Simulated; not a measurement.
# Bi4MnS6, r2SCAN: a self-consistent calculation at fixed positions

Program: an electronic-structure code (development build), plane waves with its own PAW datasets. The cell is a crystal's, with a point defect. It was generated, and needn't be a real material.

## Input

Lengths are in Å, energies in eV and positions fractional. Keys for the starting density, mixing and convergence are left out.

```yaml
crystal:
  lattice:
    - [0.006439, 3.979049, 0.033752]
    - [6.533426, -1.979049, 0.064454]
    - [2.905801, -0.092381, -11.873387]
  atoms:
    - { symbol: Bi, position: [0.08673, 0.177228, 0.096157] }
    - { symbol: Bi, position: [0.868407, 0.726642, 0.937227] }
    - { symbol: Bi, position: [0.394319, 0.65859, 0.359437] }
    - { symbol: Bi, position: [0.744538, 0.399, 0.649937] }
    - { symbol: Mn, position: [0.915586, 0.936362, 0.503293] }
    - { symbol: S, position: [0.911806, 0.901371, 0.311469] }
    - { symbol: S, position: [0.987351, 0.030211, 0.692917] }
    - { symbol: S, position: [0.721323, 0.442241, 0.159198] }
    - { symbol: S, position: [0.290603, 0.673452, 0.549044] }
    - { symbol: S, position: [0.519537, 0.240868, 0.455836] }
    - { symbol: S, position: [0.457417, 0.015537, 0.006454] }
kpoints:
  mp_grid: { grid: [5, 3, 2], shift: [0.0, 0.0, 0.5] }
magnetization:
  spin_polarized: false
scf:
  occupations: { method: fermi_dirac, width: 0.0759 }
  lower_state_search: "off"
hamiltonian:
  pseudopotentials: { kind: paw }
  xc: r2scan
basis:
  ecutwfc: 500
```

## Result

- Free energy: -58980.8270 eV per cell, -5361.8934 eV per atom (its zero depends on the PAW datasets)
- Energy extrapolated to zero smearing: -58980.7546 eV per cell
- Valence electrons: 111
- k-points at the start of the run: 15
- Spin: not polarised

Electrons near each atom are the smooth valence density's integral over a sphere (radii in Å: Bi 1.40, Mn 1.40, S 1.32). The spheres may overlap, only waves up to 11 Å⁻¹ are summed, and the values aren't ionic charges.

| Atom | Electrons |
|---|---|
| Bi 1 | 12.70 |
| Bi 2 | 12.56 |
| Bi 3 | 12.97 |
| Bi 4 | 12.61 |
| Mn 5 | 14.14 |
| S 6 | 5.58 |
| S 7 | 5.13 |
| S 8 | 5.15 |
| S 9 | 5.51 |
| S 10 | 5.13 |
| S 11 | 5.33 |

Long-wave Fourier components of the smooth valence density, as its integral over the cell times exp(-iG·r), in electrons:

| h k l | d, Å | Re | Im |
|---|---|---|---|
| 0 0 1 | 11.907 | -13.4 | -6.60 |
| 0 1 0 | 6.369 | 6.63 | 8.58 |
| 0 1 1 | 6.231 | 3.75 | -9.33 |
| 0 0 2 | 5.954 | 24.0 | -7.89 |
| 0 1 -1 | 5.153 | -0.91 | -4.28 |
| 0 1 2 | 4.941 | -17.0 | 8.60 |
| 0 0 3 | 3.969 | 9.73 | -2.44 |
| 0 1 -2 | 3.929 | 42.0 | 6.85 |
| 1 0 0 | 3.805 | 15.0 | 13.5 |
| 1 -1 0 | 3.790 | 19.1 | -4.33 |
| 0 1 3 | 3.772 | -29.0 | -1.14 |
| 1 -1 -1 | 3.701 | -12.5 | -2.09 |
| 1 0 1 | 3.680 | -6.67 | 2.99 |
| 1 0 -1 | 3.572 | 17.2 | -7.55 |

This state isn't known to be the ground state.
